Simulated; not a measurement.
# BaSb2Mg2, PBE: a self-consistent calculation at fixed positions

Program: an electronic-structure code (development build), plane waves with its own PAW datasets. The cell is a known structure type with other elements put in, then strained and with its atoms displaced. It was generated, and needn't be a real material.

## Input

Lengths are in Å, energies in eV and positions fractional. Keys for the starting density, mixing and convergence are left out.

```yaml
crystal:
  lattice:
    - [-0.073313, 4.753316, -0.069337]
    - [4.56308, -0.073313, 0.04244]
    - [2.19478, 2.421859, -5.314522]
  atoms:
    - { symbol: Ba, position: [0.013812, 0.994984, 0.990156] }
    - { symbol: Sb, position: [0.773962, 0.28321, 0.49397] }
    - { symbol: Sb, position: [0.240885, 0.738379, 0.498106] }
    - { symbol: Mg, position: [0.405731, 0.405953, 0.221988] }
    - { symbol: Mg, position: [0.604353, 0.609689, 0.769222] }
kpoints:
  mp_grid: { grid: [4, 4, 4], shift: [0.5, 0.0, 0.5] }
magnetization:
  spin_polarized: false
scf:
  occupations: { method: fermi_dirac }
  lower_state_search: "off"
hamiltonian:
  pseudopotentials: { kind: paw }
  xc: pbe
basis:
  ecutwfc: 420
```

## Result

- Free energy: -22766.3599 eV per cell, -4553.2720 eV per atom (its zero depends on the PAW datasets)
- Energy extrapolated to zero smearing: -22766.3353 eV per cell
- Valence electrons: 60
- k-points at the start of the run: 32
- Spin: not polarised

Electrons near each atom are the smooth valence density's integral over a sphere (radii in Å: Ba 1.40, Sb 1.40, Mg 1.40). The spheres may overlap, only waves up to 11 Å⁻¹ are summed, and the values aren't ionic charges.

| Atom | Electrons |
|---|---|
| Ba 1 | 7.46 |
| Sb 2 | 13.35 |
| Sb 3 | 13.35 |
| Mg 4 | 9.34 |
| Mg 5 | 9.35 |

Long-wave Fourier components of the smooth valence density, as its integral over the cell times exp(-iG·r), in electrons:

| h k l | d, Å | Re | Im |
|---|---|---|---|
| 0 0 1 | 5.299 | -15.4 | -0.12 |
| 1 0 1 | 4.383 | -7.83 | -0.05 |
| 1 0 0 | 4.287 | -5.33 | -0.18 |
| 0 1 0 | 4.217 | -10.7 | 1.04 |
| 0 1 1 | 4.162 | -3.24 | 0.65 |
| 1 -1 0 | 3.342 | -0.42 | -0.63 |
| 1 1 1 | 3.240 | -0.05 | 0.91 |
| 1 0 2 | 2.876 | 12.8 | 0.32 |
| 1 -1 1 | 2.871 | 22.1 | 0.71 |
| 0 1 -1 | 2.817 | 12.0 | -0.82 |
| 1 0 -1 | 2.795 | 7.21 | -0.67 |
| 1 -1 -1 | 2.784 | 21.7 | -0.60 |
| 1 1 2 | 2.773 | 19.0 | -0.85 |
| 0 1 2 | 2.769 | 8.99 | 0.53 |

This state isn't known to be the ground state.
